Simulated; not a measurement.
# Ge2Tm6C2, PBE: a self-consistent calculation at fixed positions

Program: an electronic-structure code (development build), plane waves with its own PAW datasets. The cell is a known structure type with other elements put in, then strained and with its atoms displaced. It was generated, and needn't be a real material.

## Input

Lengths are in Å, energies in eV and positions fractional. Keys for the starting density, mixing and convergence are left out.

```yaml
crystal:
  lattice:
    - [-0.004303, 6.129221, 0.024496]
    - [6.15019, -0.004303, 0.049571]
    - [3.035775, 3.044092, -4.52714]
  atoms:
    - { symbol: Ge, position: [0.755191, 0.233815, 0.510821] }
    - { symbol: Ge, position: [0.23431, 0.744249, 0.498779] }
    - { symbol: Tm, position: [0.705842, 0.200857, 0.996847] }
    - { symbol: Tm, position: [0.209, 0.30515, 0.98373] }
    - { symbol: Tm, position: [0.30908, 0.792498, 0.005275] }
    - { symbol: Tm, position: [0.800322, 0.709461, 0.99213] }
    - { symbol: C, position: [0.976362, 0.98969, 0.020847] }
    - { symbol: C, position: [0.501911, 0.498906, 0.01612] }
    - { symbol: Tm, position: [0.263084, 0.255314, 0.494197] }
    - { symbol: Tm, position: [0.738371, 0.743219, 0.5055] }
kpoints:
  mp_grid: { grid: [4, 4, 4], shift: [0.0, 0.5, 0.0] }
magnetization:
  spin_polarized: false
scf:
  occupations: { method: fermi_dirac }
  lower_state_search: "off"
hamiltonian:
  pseudopotentials: { kind: paw }
  xc: pbe
basis:
  ecutwfc: 420
```

## Result

- Free energy: -86560.7033 eV per cell, -8656.0703 eV per atom (its zero depends on the PAW datasets)
- Energy extrapolated to zero smearing: -86559.8191 eV per cell
- Valence electrons: 174
- k-points at the start of the run: 32
- Spin: not polarised

Electrons near each atom are the smooth valence density's integral over a sphere (radii in Å: Ge 1.40, Tm 1.40, C 1.06). The spheres may overlap, only waves up to 11 Å⁻¹ are summed, and the values aren't ionic charges.

| Atom | Electrons |
|---|---|
| Ge 1 | 13.09 |
| Ge 2 | 13.12 |
| Tm 3 | 21.36 |
| Tm 4 | 21.22 |
| Tm 5 | 21.31 |
| Tm 6 | 21.38 |
| C 7 | 4.06 |
| C 8 | 4.13 |
| Tm 9 | 21.24 |
| Tm 10 | 21.24 |

Long-wave Fourier components of the smooth valence density, as its integral over the cell times exp(-iG·r), in electrons:

| h k l | d, Å | Re | Im |
|---|---|---|---|
| 0 1 0 | 5.139 | -1.18 | 1.03 |
| 1 0 0 | 5.107 | -2.91 | 0.91 |
| 1 0 1 | 5.069 | -2.24 | 1.75 |
| 0 1 1 | 5.062 | 1.75 | -0.03 |
| 0 0 1 | 4.564 | 21.2 | 2.51 |
| 1 -1 0 | 4.344 | 14.8 | 3.78 |
| 1 1 1 | 4.338 | 13.4 | -2.73 |
| 1 1 0 | 3.171 | -12.8 | 4.38 |
| 1 -1 1 | 3.156 | -13.2 | 3.35 |
| 1 -1 -1 | 3.138 | -12.0 | 1.38 |
| 1 1 2 | 3.118 | -14.0 | -3.39 |
| 0 2 1 | 3.075 | 3.63 | 1.71 |
| 2 0 1 | 3.064 | 5.13 | 2.60 |
| 0 1 -1 | 2.745 | -0.94 | 1.45 |

This state isn't known to be the ground state.
